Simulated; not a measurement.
# Si2Mo2TbP, r2SCAN: a self-consistent calculation at fixed positions

Program: an electronic-structure code (development build), plane waves with its own PAW datasets. The cell is a known structure type with other elements put in, then strained and with its atoms displaced. It was generated, and needn't be a real material.

## Input

Lengths are in Å, energies in eV and positions fractional. Keys for the starting density, mixing and convergence are left out.

```yaml
crystal:
  lattice:
    - [4.240585, -0.043031, -0.037076]
    - [-0.043031, 4.228165, 0.015172]
    - [-0.047594, 0.019477, 5.699177]
  atoms:
    - { symbol: Si, position: [0.515789, 0.509885, 0.259858] }
    - { symbol: Si, position: [0.520719, 0.453381, 0.71243] }
    - { symbol: Mo, position: [0.982898, 0.510236, 0.004683] }
    - { symbol: Mo, position: [0.517065, 0.992656, 0.002008] }
    - { symbol: Tb, position: [0.982079, 0.975955, 0.476894] }
    - { symbol: P, position: [0.005626, 0.006164, 0.014869] }
kpoints:
  mp_grid: { grid: [4, 4, 3], shift: [0.0, 0.5, 0.0] }
magnetization:
  spin_polarized: false
scf:
  occupations: { method: gaussian, width: 0.0696 }
  lower_state_search: standard
hamiltonian:
  pseudopotentials: { kind: paw }
  xc: r2scan
basis:
  ecutwfc: 500
```

## Result

- Free energy: -21924.3924 eV per cell, -3654.0654 eV per atom (its zero depends on the PAW datasets)
- Energy extrapolated to zero smearing: -21924.3892 eV per cell
- Valence electrons: 60
- k-points at the start of the run: 24
- Spin: not polarised

Electrons near each atom are the smooth valence density's integral over a sphere (radii in Å: Si 1.40, Mo 1.40, Tb 1.40, P 1.39). The spheres may overlap, only waves up to 11 Å⁻¹ are summed, and the values aren't ionic charges.

| Atom | Electrons |
|---|---|
| Si 1 | 3.57 |
| Si 2 | 3.38 |
| Mo 3 | 13.41 |
| Mo 4 | 13.40 |
| Tb 5 | 16.81 |
| P 6 | 6.55 |

Long-wave Fourier components of the smooth valence density, as its integral over the cell times exp(-iG·r), in electrons:

| h k l | d, Å | Re | Im |
|---|---|---|---|
| 0 0 1 | 5.698 | 10.5 | -3.30 |
| 1 0 0 | 4.239 | 13.1 | 4.27 |
| 0 1 0 | 4.227 | 13.0 | 2.72 |
| 1 0 -1 | 3.429 | -9.97 | 2.56 |
| 0 1 1 | 3.406 | -8.87 | -2.70 |
| 0 1 -1 | 3.384 | -10.4 | 0.89 |
| 1 0 1 | 3.374 | -9.48 | -1.79 |
| 1 -1 0 | 3.024 | 0.09 | -1.11 |
| 1 1 0 | 2.964 | -0.48 | 3.02 |
| 0 0 2 | 2.849 | 25.2 | 1.95 |
| 1 -1 -1 | 2.690 | -23.0 | 1.82 |
| 1 -1 1 | 2.653 | -22.2 | -1.11 |
| 1 1 -1 | 2.637 | -22.2 | -1.34 |
| 1 1 1 | 2.622 | -21.8 | -3.95 |

This state isn't known to be the ground state.
